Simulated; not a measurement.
# HSiVCa, a composed functional: a self-consistent calculation at fixed positions

Program: an electronic-structure code (development build), plane waves with its own PAW datasets. The cell is a known structure type with other elements put in, at an estimated volume. It was generated, and needn't be a real material.

## Input

Lengths are in Å, energies in eV and positions fractional. Keys for the starting density, mixing and convergence are left out.

```yaml
crystal:
  lattice:
    - [4.004802, 0.0, 0.0]
    - [-2.002401, 3.468264, 0.0]
    - [0.0, 0.0, 4.662333]
  atoms:
    - { symbol: H, position: [0.6667, 0.3333, 0.925], spin: 0.0 }
    - { symbol: Si, position: [0.3333, 0.6667, 0.4337], spin: 0.0 }
    - { symbol: V, position: [0.6667, 0.3333, 0.5568], spin: 2.0 }
    - { symbol: Ca, position: [0.0, 0.0, 0.0], spin: 0.0 }
kpoints:
  mp_grid: { grid: [3, 3, 2], shift: [0, 0, 0] }
magnetization:
  spin_polarized: true
scf:
  occupations: { method: fermi_dirac }
hamiltonian:
  pseudopotentials: { kind: paw }
  xc:
    exchange: pbe
    correlation: pbe
    exx: { coeff: 0.167, omega: 0.279 }
basis:
  ecutwfc: 420
```

## Result

The hybrid ran on the mesh above. Its free energy and density were then corrected to a 5×5×4 mesh, by adding the change that a PBE run showed between the two meshes.

- Free energy: -5381.4407 eV per cell, -1345.3602 eV per atom (its zero depends on the PAW datasets)
- Valence electrons: 28
- k-points at the start of the run: 8
- Spin: collinear
- Total spin moment of the cell: about 2.1 μB

Electrons near each atom are the smooth valence density's integral over a sphere (radii in Å: H 0.66, Si 1.40, V 1.40, Ca 1.40). The spheres may overlap, only waves up to 11 Å⁻¹ are summed, and the values aren't ionic charges. The spin moments are the program's own, from other spheres that don't overlap.

| Atom | Electrons | Spin moment, μB |
|---|---|---|
| H 1 | 0.71 | -0.01 |
| Si 2 | 3.61 | -0.12 |
| V 3 | 12.35 | 1.29 |
| Ca 4 | 8.47 | 0.01 |

Long-wave Fourier components of the smooth valence density, as its integral over the cell times exp(-iG·r), in electrons:

| h k l | d, Å | Re | Im |
|---|---|---|---|
| 0 0 1 | 4.662 | -3.97 | 3.09 |
| 0 1 0 | 3.468 | 0.49 | -7.22 |
| 1 0 0 | 3.468 | 0.49 | 7.22 |
| 1 -1 0 | 3.468 | 0.48 | -7.22 |
| 0 1 1 | 2.783 | 12.0 | 3.71 |
| 0 1 -1 | 2.783 | 6.05 | 6.53 |
| 1 0 1 | 2.783 | 6.05 | -6.53 |
| 1 0 -1 | 2.783 | 12.0 | -3.71 |
| 1 -1 1 | 2.783 | 12.0 | 3.71 |
| 1 -1 -1 | 2.783 | 6.06 | 6.53 |
| 0 0 2 | 2.331 | 10.1 | -3.58 |
| 1 1 0 | 2.002 | 9.75 | 0.00 |
| 1 -2 0 | 2.002 | 9.75 | 0.00 |
| 2 -1 0 | 2.002 | 9.75 | 0.00 |

This state isn't known to be the ground state.
